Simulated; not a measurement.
# Rh6P2, r2SCAN: a self-consistent calculation at fixed positions

Program: an electronic-structure code (development build), plane waves with its own PAW datasets. The cell is a known structure type with other elements put in, then strained and with its atoms displaced. It was generated, and needn't be a real material.

## Input

Lengths are in Å, energies in eV and positions fractional. Keys for the starting density, mixing and convergence are left out.

```yaml
crystal:
  lattice:
    - [4.215298, 0.055301, 0.056281]
    - [-2.059757, 3.704153, -0.070051]
    - [0.100575, -0.086482, 7.347085]
  atoms:
    - { symbol: Rh, position: [0.002495, 0.997786, 0.257866] }
    - { symbol: Rh, position: [0.909746, 0.953758, 0.725037] }
    - { symbol: Rh, position: [0.319245, 0.694805, 0.595641] }
    - { symbol: Rh, position: [0.653578, 0.318062, 0.085414] }
    - { symbol: Rh, position: [0.354695, 0.67379, 0.95194] }
    - { symbol: Rh, position: [0.668267, 0.335168, 0.399201] }
    - { symbol: P, position: [0.352142, 0.683976, 0.2974] }
    - { symbol: P, position: [0.631382, 0.338755, 0.751157] }
kpoints:
  mp_grid: { grid: [5, 5, 3], shift: [0.5, 0.0, 0.5] }
magnetization:
  spin_polarized: false
scf:
  occupations: { method: methfessel_paxton, width: 0.2515 }
  lower_state_search: "off"
hamiltonian:
  pseudopotentials: { kind: paw }
  xc: r2scan
basis:
  ecutwfc: 500
```

## Result

- Free energy: -40010.2254 eV per cell, -5001.2782 eV per atom (its zero depends on the PAW datasets)
- Energy extrapolated to zero smearing: -40010.2314 eV per cell
- Valence electrons: 112
- k-points at the start of the run: 38
- Spin: not polarised

Electrons near each atom are the smooth valence density's integral over a sphere (radii in Å: Rh 1.40, P 1.39). The spheres may overlap, only waves up to 11 Å⁻¹ are summed, and the values aren't ionic charges.

| Atom | Electrons |
|---|---|
| Rh 1 | 16.43 |
| Rh 2 | 16.51 |
| Rh 3 | 16.64 |
| Rh 4 | 16.51 |
| Rh 5 | 16.29 |
| Rh 6 | 16.59 |
| P 7 | 5.19 |
| P 8 | 4.89 |

Long-wave Fourier components of the smooth valence density, as the integral over the cell of the density times exp(-iG·r), in electrons:

| h k l | d, Å | Re | Im |
|---|---|---|---|
| 0 0 1 | 7.344 | -1.53 | -3.75 |
| 0 1 0 | 3.730 | 0.64 | 4.70 |
| 1 0 0 | 3.711 | -6.23 | 6.31 |
| 0 0 2 | 3.672 | -4.17 | -4.72 |
| 1 -1 0 | 3.628 | -3.94 | 1.39 |
| 0 1 -1 | 3.358 | 16.8 | -2.58 |
| 1 0 1 | 3.329 | 4.41 | -0.73 |
| 1 -1 1 | 3.299 | -18.7 | 2.02 |
| 1 0 -1 | 3.295 | -15.4 | -0.19 |
| 0 1 1 | 3.295 | -23.2 | -0.11 |
| 1 -1 -1 | 3.208 | 17.9 | 1.55 |
| 0 1 -2 | 2.648 | -29.2 | 3.79 |
| 1 -1 2 | 2.627 | -24.4 | 2.86 |
| 1 0 2 | 2.627 | -28.4 | -9.15 |

This state isn't known to be the ground state.
